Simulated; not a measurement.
# CsP3Zn4, PBE: a self-consistent calculation at fixed positions

Program: an electronic-structure code (development build), plane waves with its own PAW datasets. The cell is strained, with displaced atoms. It was generated, and needn't be a real material.

## Input

Lengths are in Å, energies in eV and positions fractional. Keys for the starting density, mixing and convergence are left out.

```yaml
crystal:
  lattice:
    - [3.931721, -0.078442, 0.049098]
    - [-0.078442, 4.148182, 0.038167]
    - [0.12418, 0.096532, 10.098473]
  atoms:
    - { symbol: Cs, position: [0.977108, 0.052204, 0.516842] }
    - { symbol: P, position: [0.478304, 0.471562, 0.28783] }
    - { symbol: P, position: [0.437343, 0.488718, 0.719989] }
    - { symbol: P, position: [0.018419, 0.009402, 0.03934] }
    - { symbol: Zn, position: [0.060829, 0.507729, 0.146786] }
    - { symbol: Zn, position: [0.499571, 0.968051, 0.163402] }
    - { symbol: Zn, position: [0.027898, 0.519959, 0.825426] }
    - { symbol: Zn, position: [0.452942, 0.047757, 0.863879] }
kpoints:
  mp_grid: { grid: [5, 4, 2], shift: [0.0, 0.5, 0.5] }
magnetization:
  spin_polarized: false
scf:
  occupations: { method: fermi_dirac }
  lower_state_search: "off"
hamiltonian:
  pseudopotentials: { kind: paw }
  xc: pbe
basis:
  ecutwfc: 420
```

## Result

- Free energy: -21213.9931 eV per cell, -2651.7491 eV per atom (its zero depends on the PAW datasets)
- Energy extrapolated to zero smearing: -21213.9859 eV per cell
- Valence electrons: 72
- k-points at the start of the run: 20
- Spin: not polarised

Electrons near each atom are the smooth valence density's integral over a sphere (radii in Å: Cs 1.40, P 1.39, Zn 1.40). The spheres may overlap, only waves up to 11 Å⁻¹ are summed, and the values aren't ionic charges.

| Atom | Electrons |
|---|---|
| Cs 1 | 6.70 |
| P 2 | 4.64 |
| P 3 | 4.98 |
| P 4 | 4.78 |
| Zn 5 | 11.67 |
| Zn 6 | 11.61 |
| Zn 7 | 11.68 |
| Zn 8 | 11.33 |

Long-wave Fourier components of the smooth valence density, as its integral over the cell times exp(-iG·r), in electrons:

| h k l | d, Å | Re | Im |
|---|---|---|---|
| 0 0 1 | 10.095 | 20.3 | -0.39 |
| 0 0 2 | 5.047 | -12.8 | -3.05 |
| 0 1 0 | 4.145 | 0.96 | -1.76 |
| 1 0 0 | 3.929 | 1.35 | -9.24 |
| 0 1 1 | 3.861 | 3.28 | -0.77 |
| 0 1 -1 | 3.808 | -2.44 | 3.52 |
| 1 0 1 | 3.693 | -0.59 | -2.80 |
| 1 0 -1 | 3.630 | -3.03 | -7.67 |
| 0 0 3 | 3.365 | -32.6 | -0.89 |
| 0 1 2 | 3.234 | 14.6 | -1.70 |
| 0 1 -2 | 3.173 | 7.44 | -2.10 |
| 1 0 2 | 3.139 | 6.87 | 0.16 |
| 1 0 -2 | 3.063 | 5.57 | 6.37 |
| 1 -1 0 | 2.909 | -23.4 | 1.80 |

This state isn't known to be the ground state.
